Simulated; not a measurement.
# In4Ca2Au2, PBE: a self-consistent calculation at fixed positions

Program: an electronic-structure code (development build), plane waves with its own PAW datasets. The cell is a crystal's, with a point defect. It was generated, and needn't be a real material.

## Input

Lengths are in Å, energies in eV and positions fractional. Keys for the starting density, mixing and convergence are left out.

```yaml
crystal:
  lattice:
    - [4.461972, 0.011357, -0.017401]
    - [2.217612, -5.271123, -0.027176]
    - [0.028968, -0.026117, -7.441859]
  atoms:
    - { symbol: In, position: [0.35356, 0.268363, 0.950258] }
    - { symbol: Ca, position: [0.634713, 0.741191, 0.448894] }
    - { symbol: In, position: [0.628931, 0.719867, 0.040963] }
    - { symbol: In, position: [0.360689, 0.274443, 0.546518] }
    - { symbol: Au, position: [0.801891, 0.419218, 0.755229] }
    - { symbol: Au, position: [0.219266, 0.578159, 0.248523] }
    - { symbol: Ca, position: [0.069586, 0.853006, 0.759819] }
    - { symbol: In, position: [0.921194, 0.133546, 0.249681] }
kpoints:
  mp_grid: { grid: [5, 4, 3], shift: [0.5, 0.0, 0.0] }
magnetization:
  spin_polarized: false
scf:
  occupations: { method: fermi_dirac }
  lower_state_search: "off"
hamiltonian:
  pseudopotentials: { kind: paw }
  xc: pbe
basis:
  ecutwfc: 420
```

## Result

- Free energy: -52325.8116 eV per cell, -6540.7264 eV per atom (its zero depends on the PAW datasets)
- Energy extrapolated to zero smearing: -52325.7468 eV per cell
- Valence electrons: 110
- k-points at the start of the run: 31
- Spin: not polarised

Electrons near each atom are the smooth valence density's integral over a sphere (radii in Å: In 1.40, Ca 1.40, Au 1.40). The spheres may overlap, only waves up to 11 Å⁻¹ are summed, and the values aren't ionic charges.

| Atom | Electrons |
|---|---|
| In 1 | 11.58 |
| Ca 2 | 8.69 |
| In 3 | 11.63 |
| In 4 | 11.63 |
| Au 5 | 18.05 |
| Au 6 | 18.00 |
| Ca 7 | 8.52 |
| In 8 | 11.40 |

Long-wave Fourier components of the smooth valence density, as the integral over the cell of the density times exp(-iG·r), in electrons:

| h k l | d, Å | Re | Im |
|---|---|---|---|
| 0 0 1 | 7.442 | 4.12 | -1.69 |
| 0 1 0 | 5.277 | -21.7 | -4.54 |
| 0 1 1 | 4.319 | 10.5 | 0.42 |
| 0 1 -1 | 4.290 | -13.0 | 4.82 |
| 1 0 0 | 4.117 | -0.94 | -1.62 |
| 1 1 0 | 4.102 | -1.67 | 0.68 |
| 0 0 2 | 3.721 | -15.2 | 1.33 |
| 1 0 1 | 3.609 | -12.8 | 0.97 |
| 1 1 1 | 3.608 | 12.7 | -8.19 |
| 1 0 -1 | 3.596 | 11.1 | 2.00 |
| 1 1 -1 | 3.578 | -13.7 | 1.72 |
| 0 1 2 | 3.051 | 9.55 | 0.43 |
| 0 1 -2 | 3.031 | 8.73 | -0.68 |
| 1 1 2 | 2.770 | -30.8 | 0.67 |

This state isn't known to be the ground state.
